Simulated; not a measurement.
# Bi2Si6, PBEsol: a self-consistent calculation at fixed positions

Program: an electronic-structure code (development build), plane waves with its own PAW datasets. The cell is a known structure type with other elements put in, at an estimated volume. It was generated, and needn't be a real material.

## Input

Lengths are in Å, energies in eV and positions fractional. Keys for the starting density, mixing and convergence are left out.

```yaml
crystal:
  lattice:
    - [2.987667, 5.174786, 0.0]
    - [-2.987667, 5.174786, 0.0]
    - [0.0, -3.449857, 5.490375]
  atoms:
    - { symbol: Bi, position: [0.1667, 0.1667, 0.5001] }
    - { symbol: Bi, position: [0.8333, 0.8333, 0.4999] }
    - { symbol: Si, position: [0.422, 0.0785, 0.2415] }
    - { symbol: Si, position: [0.741, 0.422, 0.2415] }
    - { symbol: Si, position: [0.0785, 0.741, 0.2415] }
    - { symbol: Si, position: [0.578, 0.9215, 0.7585] }
    - { symbol: Si, position: [0.259, 0.578, 0.7585] }
    - { symbol: Si, position: [0.9215, 0.259, 0.7585] }
kpoints:
  mp_grid: { grid: [4, 4, 4], shift: [0.0, 0.0, 0.5] }
magnetization:
  spin_polarized: false
scf:
  occupations: { method: gaussian, width: 0.028 }
  lower_state_search: "off"
hamiltonian:
  pseudopotentials: { kind: paw }
  xc: pbesol
basis:
  ecutwfc: 420
```

## Result

- Free energy: -28197.9861 eV per cell, -3524.7483 eV per atom (its zero depends on the PAW datasets)
- Energy extrapolated to zero smearing: -28197.9837 eV per cell
- Valence electrons: 54
- k-points at the start of the run: 12
- Spin: not polarised

Electrons near each atom are the smooth valence density's integral over a sphere (radii in Å: Bi 1.40, Si 1.40). The spheres may overlap, only waves up to 11 Å⁻¹ are summed, and the values aren't ionic charges.

| Atom | Electrons |
|---|---|
| Bi 1 | 13.60 |
| Bi 2 | 13.60 |
| Si 3 | 3.21 |
| Si 4 | 3.21 |
| Si 5 | 3.21 |
| Si 6 | 3.21 |
| Si 7 | 3.21 |
| Si 8 | 3.21 |

Long-wave Fourier components of the smooth valence density, as its integral over the cell times exp(-iG·r), in electrons:

| h k l | d, Å | Re | Im |
|---|---|---|---|
| 0 0 1 | 5.490 | -23.1 | 0.00 |
| 0 1 0 | 4.937 | 11.1 | 0.00 |
| 1 0 0 | 4.937 | 11.1 | 0.00 |
| 1 1 -1 | 4.937 | 11.1 | 0.00 |
| 1 1 0 | 4.382 | -10.9 | 0.00 |
| 0 1 -1 | 4.382 | -10.9 | 0.00 |
| 1 0 -1 | 4.382 | -10.9 | 0.00 |
| 0 1 1 | 3.222 | -8.34 | 0.00 |
| 1 0 1 | 3.222 | -8.34 | 0.00 |
| 1 1 -2 | 3.222 | -8.34 | 0.00 |
| 1 2 -1 | 2.988 | 12.7 | 0.00 |
| 2 1 -1 | 2.988 | 12.7 | 0.00 |
| 1 -1 0 | 2.988 | 12.7 | 0.00 |
| 1 1 1 | 2.779 | 7.35 | 0.00 |

This state isn't known to be the ground state.
